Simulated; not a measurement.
# Lu2B4C4Al, r2SCAN: a self-consistent calculation at fixed positions

Program: an electronic-structure code (development build), plane waves with its own PAW datasets. The cell is a crystal's, with a point defect. It was generated, and needn't be a real material.

## Input

Lengths are in Å, energies in eV and positions fractional. Keys for the starting density, mixing and convergence are left out.

```yaml
crystal:
  lattice:
    - [5.551343, -0.066332, 0.166138]
    - [-0.066332, 5.634223, -0.011934]
    - [0.107625, -0.007731, 3.688492]
  atoms:
    - { symbol: Lu, position: [0.997644, 0.027088, 0.962373] }
    - { symbol: Lu, position: [0.534752, 0.511931, 0.990988] }
    - { symbol: B, position: [0.357975, 0.845793, 0.483387] }
    - { symbol: B, position: [0.102021, 0.345468, 0.527166] }
    - { symbol: B, position: [0.642525, 0.124005, 0.492446] }
    - { symbol: B, position: [0.851644, 0.633969, 0.460939] }
    - { symbol: C, position: [0.161728, 0.674344, 0.512608] }
    - { symbol: C, position: [0.326116, 0.150746, 0.467313] }
    - { symbol: C, position: [0.845688, 0.335741, 0.508904] }
    - { symbol: C, position: [0.66854, 0.817517, 0.541136] }
    - { symbol: Al, position: [0.984141, 0.474452, 0.989097] }
kpoints:
  mp_grid: { grid: [3, 3, 5], shift: [0.5, 0.0, 0.5] }
magnetization:
  spin_polarized: false
scf:
  occupations: { method: fermi_dirac, width: 0.0795 }
  lower_state_search: "off"
hamiltonian:
  pseudopotentials: { kind: paw }
  xc: r2scan
basis:
  ecutwfc: 500
```

## Result

- Free energy: -31658.2459 eV per cell, -2878.0224 eV per atom (its zero depends on the PAW datasets)
- Energy extrapolated to zero smearing: -31658.2302 eV per cell
- Valence electrons: 81
- k-points at the start of the run: 23
- Spin: not polarised

Electrons near each atom are the smooth valence density's integral over a sphere (radii in Å: Lu 1.40, B 1.15, C 1.06, Al 1.40). The spheres may overlap, only waves up to 11 Å⁻¹ are summed, and the values aren't ionic charges.

| Atom | Electrons |
|---|---|
| Lu 1 | 23.03 |
| Lu 2 | 23.01 |
| B 3 | 3.53 |
| B 4 | 3.91 |
| B 5 | 3.16 |
| B 6 | 3.81 |
| C 7 | 4.15 |
| C 8 | 3.92 |
| C 9 | 4.47 |
| C 10 | 4.15 |
| Al 11 | 3.37 |

Long-wave Fourier components of the smooth valence density, as its integral over the cell times exp(-iG·r), in electrons:

| h k l | d, Å | Re | Im |
|---|---|---|---|
| 0 1 0 | 5.633 | -1.93 | -1.87 |
| 1 0 0 | 5.543 | 3.24 | 5.61 |
| 1 -1 0 | 3.998 | 31.6 | 0.96 |
| 1 1 0 | 3.905 | 30.6 | -10.7 |
| 0 0 1 | 3.684 | 20.7 | 5.81 |
| 1 0 1 | 3.155 | -0.86 | 7.59 |
| 0 1 -1 | 3.087 | -1.51 | -4.92 |
| 0 1 1 | 3.079 | -1.15 | 0.70 |
| 1 0 -1 | 2.988 | 0.66 | 0.62 |
| 0 2 0 | 2.817 | 26.5 | -8.32 |
| 1 -1 1 | 2.772 | 33.6 | 5.20 |
| 2 0 0 | 2.772 | 26.6 | -6.35 |
| 1 1 1 | 2.734 | 35.5 | -1.52 |
| 1 -1 -1 | 2.651 | 36.4 | -3.98 |

This state isn't known to be the ground state.
